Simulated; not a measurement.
# Si2Zr, PBE: a self-consistent calculation at fixed positions

Program: an electronic-structure code (development build), plane waves with its own PAW datasets. The cell is a known structure type with other elements put in, then strained and with its atoms displaced. It was generated, and needn't be a real material.

## Input

Lengths are in Å, energies in eV and positions fractional. Keys for the starting density, mixing and convergence are left out.

```yaml
crystal:
  lattice:
    - [1.733949, 2.965613, -0.05369]
    - [-1.721327, 2.958325, -0.043936]
    - [-0.011305, -0.06532, 4.119873]
  atoms:
    - { symbol: Si, position: [0.329072, 0.325758, 0.488335] }
    - { symbol: Si, position: [0.694736, 0.669682, 0.49441] }
    - { symbol: Zr, position: [0.985367, 0.012196, 0.003142] }
kpoints:
  mp_grid: { grid: [6, 6, 5], shift: [0.0, 0.5, 0.0] }
magnetization:
  spin_polarized: false
scf:
  occupations: { method: fermi_dirac }
  lower_state_search: "off"
hamiltonian:
  pseudopotentials: { kind: paw }
  xc: pbe
basis:
  ecutwfc: 420
```

## Result

- Free energy: -5453.1182 eV per cell, -1817.7061 eV per atom (its zero depends on the PAW datasets)
- Energy extrapolated to zero smearing: -5453.0954 eV per cell
- Valence electrons: 20
- k-points at the start of the run: 90
- Spin: not polarised

Electrons near each atom are the smooth valence density's integral over a sphere (radii in Å: Si 1.40, Zr 1.40). The spheres may overlap, only waves up to 11 Å⁻¹ are summed, and the values aren't ionic charges.

| Atom | Electrons |
|---|---|
| Si 1 | 4.80 |
| Si 2 | 4.80 |
| Zr 3 | 10.25 |

Long-wave Fourier components of the smooth valence density, as its integral over the cell times exp(-iG·r), in electrons:

| h k l | d, Å | Re | Im |
|---|---|---|---|
| 0 0 1 | 4.118 | 3.78 | -0.40 |
| 1 0 0 | 2.990 | 4.98 | 0.64 |
| 0 1 0 | 2.979 | 4.79 | -0.48 |
| 1 1 0 | 2.961 | 4.43 | 0.19 |
| 1 0 -1 | 2.444 | 4.90 | 0.45 |
| 1 1 -1 | 2.442 | 5.17 | 0.08 |
| 0 1 -1 | 2.427 | 4.93 | -0.26 |
| 0 1 1 | 2.401 | 4.76 | -0.39 |
| 1 0 1 | 2.396 | 4.68 | 0.30 |
| 1 1 1 | 2.368 | 4.85 | -0.03 |
| 0 0 2 | 2.059 | 3.62 | -0.09 |
| 1 -1 0 | 1.728 | 1.81 | 0.41 |
| 2 1 0 | 1.717 | 1.84 | 0.28 |
| 1 1 -2 | 1.717 | 2.29 | 0.09 |

This state isn't known to be the ground state.
